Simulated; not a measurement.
# Cu2F6K2, PBE +U: a self-consistent calculation at fixed positions

Program: an electronic-structure code (development build), plane waves with its own PAW datasets. The cell is a known structure type with other elements put in, at an estimated volume. It was generated, and needn't be a real material.

## Input

Lengths are in Å, energies in eV and positions fractional. Keys for the starting density, mixing and convergence are left out.

```yaml
crystal:
  lattice:
    - [0.0, 4.14115141, 4.14115141]
    - [4.14115141, 0.0, 4.14115141]
    - [4.14115141, 4.14115141, 0.0]
  symmetry: { detect: false, time_reversal: true }
  atoms:
    - { symbol: Cu, position: [0.0, 0.0, 0.0], spin: 1.0 }
    - { symbol: Cu, position: [0.5, 0.5, 0.5], spin: -1.0 }
    - { symbol: F, position: [0.75, 0.25, 0.25] }
    - { symbol: F, position: [0.25, 0.75, 0.75] }
    - { symbol: F, position: [0.25, 0.75, 0.25] }
    - { symbol: F, position: [0.75, 0.25, 0.75] }
    - { symbol: F, position: [0.25, 0.25, 0.75] }
    - { symbol: F, position: [0.75, 0.75, 0.25] }
    - { symbol: K, position: [0.25, 0.25, 0.25] }
    - { symbol: K, position: [0.75, 0.75, 0.75] }
kpoints:
  mp_grid: { grid: [4, 4, 4], shift: [0.0, 0.0, 0.0] }
magnetization:
  spin_polarized: true
scf:
  occupations: { method: fermi_dirac }
hamiltonian:
  pseudopotentials: { kind: paw }
  xc: pbe
  hubbard:
    projectors: all-electron-ortho-atomic
    sites: [{ species: Cu, l: d, u_eff: 6.32 }]
basis:
  ecutwfc: 420
```

## Result

- Free energy: -21178.1010 eV per cell, -2117.8101 eV per atom (its zero depends on the PAW datasets)
- Energy extrapolated to zero smearing: -21178.1010 eV per cell
- Valence electrons: 98
- k-points at the start of the run: 36
- Spin: collinear
- Total spin moment of the cell: about 0.0 μB

Electrons near each atom are the smooth valence density's integral over a sphere (radii in Å: Cu 1.40, F 0.96, K 1.40). The spheres may overlap, only waves up to 11 Å⁻¹ are summed, and the values aren't ionic charges. The spin moments are the program's own, from other spheres that don't overlap.

| Atom | Electrons | Spin moment, μB |
|---|---|---|
| Cu 1 | 18.33 | 0.81 |
| Cu 2 | 18.33 | -0.81 |
| F 3 | 6.70 | 0.00 |
| F 4 | 6.70 | 0.00 |
| F 5 | 6.69 | 0.04 |
| F 6 | 6.69 | 0.04 |
| F 7 | 6.69 | -0.04 |
| F 8 | 6.69 | -0.04 |
| K 9 | 7.83 | 0.00 |
| K 10 | 7.83 | 0.00 |

Long-wave Fourier components of the smooth valence density, as the integral over the cell of the density times exp(-iG·r), in electrons:

| h k l | d, Å | Re | Im |
|---|---|---|---|
| 0 1 1 | 4.141 | 31.7 | 0.00 |
| 1 0 1 | 4.141 | 31.8 | 0.00 |
| 1 1 0 | 4.141 | 31.8 | 0.00 |
| 0 1 -1 | 2.928 | 27.4 | 0.00 |
| 1 0 -1 | 2.928 | 27.3 | 0.00 |
| 1 1 2 | 2.928 | 27.3 | 0.00 |
| 1 2 1 | 2.928 | 27.3 | 0.00 |
| 1 -1 0 | 2.928 | 27.3 | 0.00 |
| 2 1 1 | 2.928 | 27.4 | 0.00 |
| 1 0 2 | 2.497 | 0.09 | 0.00 |
| 1 1 -1 | 2.497 | -0.09 | 0.00 |
| 1 2 0 | 2.497 | -0.09 | 0.00 |
| 1 -1 1 | 2.497 | 0.09 | 0.00 |
| 2 0 1 | 2.497 | 0.09 | 0.00 |

This state isn't known to be the ground state.
